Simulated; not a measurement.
# As4O12Ba12B4, a composed functional: a self-consistent calculation at fixed positions

Program: an electronic-structure code (development build), plane waves with its own PAW datasets. The cell is a slab in vacuum. It was generated, and needn't be a real material.

## Input

Lengths are in Å, energies in eV and positions fractional. Keys for the starting density, mixing and convergence are left out.

```yaml
crystal:
  lattice:
    - [13.974723, 0.0, 0.0]
    - [-0.019002, -5.551222, 0.0]
    - [0.0, 0.0, 17.481707]
  atoms:
    - { symbol: As, position: [0.002109, 0.5755, 0.221732] }
    - { symbol: As, position: [0.995395, 0.057609, 0.495249] }
    - { symbol: As, position: [0.50108, 0.577073, 0.218948] }
    - { symbol: As, position: [0.496545, 0.051755, 0.491844] }
    - { symbol: O, position: [0.248872, 0.875328, 0.091312] }
    - { symbol: O, position: [0.251413, 0.341874, 0.36422] }
    - { symbol: O, position: [0.748737, 0.383561, 0.07849] }
    - { symbol: O, position: [0.750966, 0.844969, 0.348749] }
    - { symbol: O, position: [0.250002, 0.079605, 0.205806] }
    - { symbol: O, position: [0.249376, 0.554669, 0.478968] }
    - { symbol: O, position: [0.749151, 0.803547, 0.07755] }
    - { symbol: O, position: [0.749678, 0.280256, 0.349871] }
    - { symbol: O, position: [0.250879, 0.310171, 0.091654] }
    - { symbol: O, position: [0.247837, 0.78484, 0.363482] }
    - { symbol: O, position: [0.751556, 0.07053, 0.232136] }
    - { symbol: O, position: [0.747415, 0.554533, 0.50448] }
    - { symbol: Ba, position: [0.097968, 0.591799, 0.039963] }
    - { symbol: Ba, position: [0.097892, 0.069139, 0.310762] }
    - { symbol: Ba, position: [0.602349, 0.08882, 0.128708] }
    - { symbol: Ba, position: [0.595898, 0.56708, 0.403349] }
    - { symbol: Ba, position: [0.400499, 0.593725, 0.040195] }
    - { symbol: Ba, position: [0.398614, 0.063769, 0.312702] }
    - { symbol: Ba, position: [0.89891, 0.08877, 0.130005] }
    - { symbol: Ba, position: [0.900861, 0.554781, 0.402294] }
    - { symbol: B, position: [0.749381, 0.583096, 0.038672] }
    - { symbol: B, position: [0.751885, 0.066407, 0.310703] }
    - { symbol: B, position: [0.249127, 0.090919, 0.130918] }
    - { symbol: B, position: [0.248787, 0.563623, 0.402805] }
    - { symbol: Ba, position: [0.251545, 0.56802, 0.221395] }
    - { symbol: Ba, position: [0.247049, 0.051659, 0.490924] }
    - { symbol: Ba, position: [0.750306, 0.576988, 0.219713] }
    - { symbol: Ba, position: [0.749609, 0.045644, 0.491566] }
kpoints:
  mp_grid: { grid: [2, 3, 1], shift: [0.5, 0.0, 0.0] }
magnetization:
  spin_polarized: false
scf:
  occupations: { method: methfessel_paxton, width: 0.2807 }
  lower_state_search: "off"
hamiltonian:
  pseudopotentials: { kind: paw }
  xc: { exchange: { b88: 0.29, rpw86: 0.71 }, correlation: pbe }
basis:
  ecutwfc: 420
```

## Result

- Free energy: -99009.0391 eV per cell, -3094.0325 eV per atom (its zero depends on the PAW datasets)
- Energy extrapolated to zero smearing: -99008.9993 eV per cell
- Valence electrons: 264
- k-points at the start of the run: 3
- Spin: not polarised

Electrons near each atom are the smooth valence density's integral over a sphere (radii in Å: As 1.40, O 0.95, Ba 1.40, B 1.15). The spheres may overlap, only waves up to 11 Å⁻¹ are summed, and the values aren't ionic charges.

| Atom | Electrons |
|---|---|
| As 1 | 14.02 |
| As 2 | 13.82 |
| As 3 | 14.01 |
| As 4 | 13.83 |
| O 5 | 5.81 |
| O 6 | 5.83 |
| O 7 | 5.87 |
| O 8 | 5.84 |
| O 9 | 5.92 |
| O 10 | 5.85 |
| O 11 | 5.78 |
| O 12 | 5.85 |
| O 13 | 5.81 |
| O 14 | 5.83 |
| O 15 | 5.86 |
| O 16 | 5.49 |
| Ba 17 | 7.30 |
| Ba 18 | 7.35 |
| Ba 19 | 7.33 |
| Ba 20 | 7.34 |
| Ba 21 | 7.31 |
| Ba 22 | 7.35 |
| Ba 23 | 7.33 |
| Ba 24 | 7.35 |
| B 25 | 4.42 |
| B 26 | 5.33 |
| B 27 | 5.54 |
| B 28 | 5.34 |
| Ba 29 | 7.41 |
| Ba 30 | 7.34 |
| Ba 31 | 7.41 |
| Ba 32 | 7.36 |

Long-wave Fourier components of the smooth valence density, as its integral over the cell times exp(-iG·r), in electrons:

| h k l | d, Å | Re | Im |
|---|---|---|---|
| 0 0 1 | 17.482 | -34.0 | -148 |
| 1 0 0 | 13.975 | 0.20 | 0.36 |
| 1 0 1 | 10.916 | -0.63 | -4.78 |
| 1 0 -1 | 10.916 | 0.10 | -4.82 |
| 0 0 2 | 8.741 | 18.5 | -10.5 |
| 1 0 2 | 7.411 | 1.36 | 0.40 |
| 1 0 -2 | 7.411 | -2.36 | 0.60 |
| 2 0 0 | 6.987 | -35.8 | 0.62 |
| 2 0 1 | 6.488 | -6.06 | 22.3 |
| 2 0 -1 | 6.488 | -5.84 | -24.8 |
| 0 0 3 | 5.827 | -41.6 | -26.5 |
| 0 1 0 | 5.551 | 0.78 | 4.07 |
| 2 0 2 | 5.458 | -5.71 | -1.80 |
| 2 0 -2 | 5.458 | -4.41 | 3.46 |

This state isn't known to be the ground state.
